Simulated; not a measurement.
# Li2VO2, a composed functional: a self-consistent calculation at fixed positions

Program: an electronic-structure code (development build), plane waves with its own PAW datasets. The cell is a known structure type with other elements put in, at an estimated volume. It was generated, and needn't be a real material.

## Input

Lengths are in Å, energies in eV and positions fractional. Keys for the starting density, mixing and convergence are left out.

```yaml
crystal:
  lattice:
    - [0.0, 2.883979, 0.0]
    - [3.684837, 0.0, 0.0]
    - [1.842419, 1.44199, -4.727648]
  atoms:
    - { symbol: Li, position: [0.2869, 0.7869, 0.4262] }
    - { symbol: Li, position: [0.7131, 0.2131, 0.5738] }
    - { symbol: V, position: [0.0, 0.5, 0.0], spin: 2.0 }
    - { symbol: O, position: [0.3577, 0.3577, 0.2846] }
    - { symbol: O, position: [0.6423, 0.6423, 0.7154] }
kpoints:
  mp_grid: { grid: [4, 3, 2], shift: [0, 0, 0] }
magnetization:
  spin_polarized: true
scf:
  occupations: { method: fermi_dirac }
hamiltonian:
  pseudopotentials: { kind: paw }
  xc:
    exchange: pbe
    correlation: pbe
    exx: { coeff: 0.189, omega: 0.147 }
basis:
  ecutwfc: 420
```

## Result

The hybrid ran on the mesh above. Its free energy and density were then corrected to a 6×5×4 mesh, by adding the change that a PBE run showed between the two meshes.

- Free energy: -4460.0752 eV per cell, -892.0150 eV per atom (its zero depends on the PAW datasets)
- Valence electrons: 31
- k-points at the start of the run: 14
- Spin: collinear
- Total spin moment of the cell: about 2.5 μB

Electrons near each atom are the smooth valence density's integral over a sphere (radii in Å: Li 1.40, V 1.40, O 0.95). The spheres may overlap, only waves up to 11 Å⁻¹ are summed, and the values aren't ionic charges. The spin moments are the program's own, from other spheres that don't overlap.

| Atom | Electrons | Spin moment, μB |
|---|---|---|
| Li 1 | 3.79 | 0.00 |
| Li 2 | 3.79 | 0.00 |
| V 3 | 12.70 | 1.80 |
| O 4 | 5.80 | 0.03 |
| O 5 | 5.80 | 0.03 |

Long-wave Fourier components of the smooth valence density, as its integral over the cell times exp(-iG·r), in electrons:

| h k l | d, Å | Re | Im |
|---|---|---|---|
| 0 0 1 | 4.728 | 3.99 | 0.00 |
| 0 1 0 | 3.433 | -14.2 | 0.00 |
| 0 1 1 | 3.433 | -14.3 | 0.00 |
| 1 0 0 | 2.759 | 1.61 | 0.00 |
| 1 0 1 | 2.759 | 1.61 | 0.00 |
| 0 1 2 | 2.395 | -2.27 | 0.00 |
| 0 1 -1 | 2.395 | -2.18 | 0.00 |
| 0 0 2 | 2.364 | 2.21 | 0.00 |
| 1 1 1 | 2.271 | -2.69 | 0.00 |
| 1 -1 0 | 2.271 | -2.69 | 0.00 |
| 1 0 2 | 2.128 | 14.2 | 0.00 |
| 1 0 -1 | 2.128 | 14.2 | 0.00 |
| 1 1 0 | 2.047 | -4.49 | 0.00 |
| 1 1 2 | 2.047 | -4.61 | 0.00 |

This state isn't known to be the ground state.
